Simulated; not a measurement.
# CAgCa3, PBE: a self-consistent calculation at fixed positions

Program: an electronic-structure code (development build), plane waves with its own PAW datasets. The cell is a known structure type with other elements put in, at an estimated volume. It was generated, and needn't be a real material.

## Input

Lengths are in Å, energies in eV and positions fractional. Keys for the starting density, mixing and convergence are left out.

```yaml
crystal:
  lattice:
    - [4.743253, 0.0, 0.0]
    - [0.0, 4.743253, 0.0]
    - [0.0, 0.0, 4.743253]
  atoms:
    - { symbol: C, position: [0.5, 0.5, 0.5] }
    - { symbol: Ag, position: [0.0, 0.0, 0.0] }
    - { symbol: Ca, position: [0.0, 0.5, 0.5] }
    - { symbol: Ca, position: [0.5, 0.0, 0.5] }
    - { symbol: Ca, position: [0.5, 0.5, 0.0] }
kpoints:
  mp_grid: { grid: [4, 4, 4], shift: [0.0, 0.0, 0.0] }
magnetization:
  spin_polarized: false
scf:
  occupations: { method: fermi_dirac }
  lower_state_search: "off"
hamiltonian:
  pseudopotentials: { kind: paw }
  xc: pbe
basis:
  ecutwfc: 420
```

## Result

- Free energy: -13291.2184 eV per cell, -2658.2437 eV per atom (its zero depends on the PAW datasets)
- Energy extrapolated to zero smearing: -13291.1492 eV per cell
- Valence electrons: 53
- k-points at the start of the run: 10
- Spin: not polarised

Electrons near each atom are the smooth valence density's integral over a sphere (radii in Å: C 1.06, Ag 1.40, Ca 1.40). The spheres may overlap, only waves up to 11 Å⁻¹ are summed, and the values aren't ionic charges.

| Atom | Electrons |
|---|---|
| C 1 | 3.70 |
| Ag 2 | 18.03 |
| Ca 3 | 8.67 |
| Ca 4 | 8.67 |
| Ca 5 | 8.67 |

Long-wave Fourier components of the smooth valence density, as its integral over the cell times exp(-iG·r), in electrons:

| h k l | d, Å | Re | Im |
|---|---|---|---|
| 0 0 1 | 4.743 | 4.82 | 0.00 |
| 0 1 0 | 4.743 | 4.82 | 0.00 |
| 1 0 0 | 4.743 | 4.82 | 0.00 |
| 0 1 1 | 3.354 | 10.4 | 0.00 |
| 0 1 -1 | 3.354 | 10.4 | 0.00 |
| 1 0 1 | 3.354 | 10.4 | 0.00 |
| 1 0 -1 | 3.354 | 10.4 | 0.00 |
| 1 1 0 | 3.354 | 10.4 | 0.00 |
| 1 -1 0 | 3.354 | 10.4 | 0.00 |
| 1 1 1 | 2.739 | 25.2 | 0.00 |
| 1 1 -1 | 2.739 | 25.2 | 0.00 |
| 1 -1 1 | 2.739 | 25.2 | 0.00 |
| 1 -1 -1 | 2.739 | 25.2 | 0.00 |
| 0 0 2 | 2.372 | 25.4 | 0.00 |

This state isn't known to be the ground state.
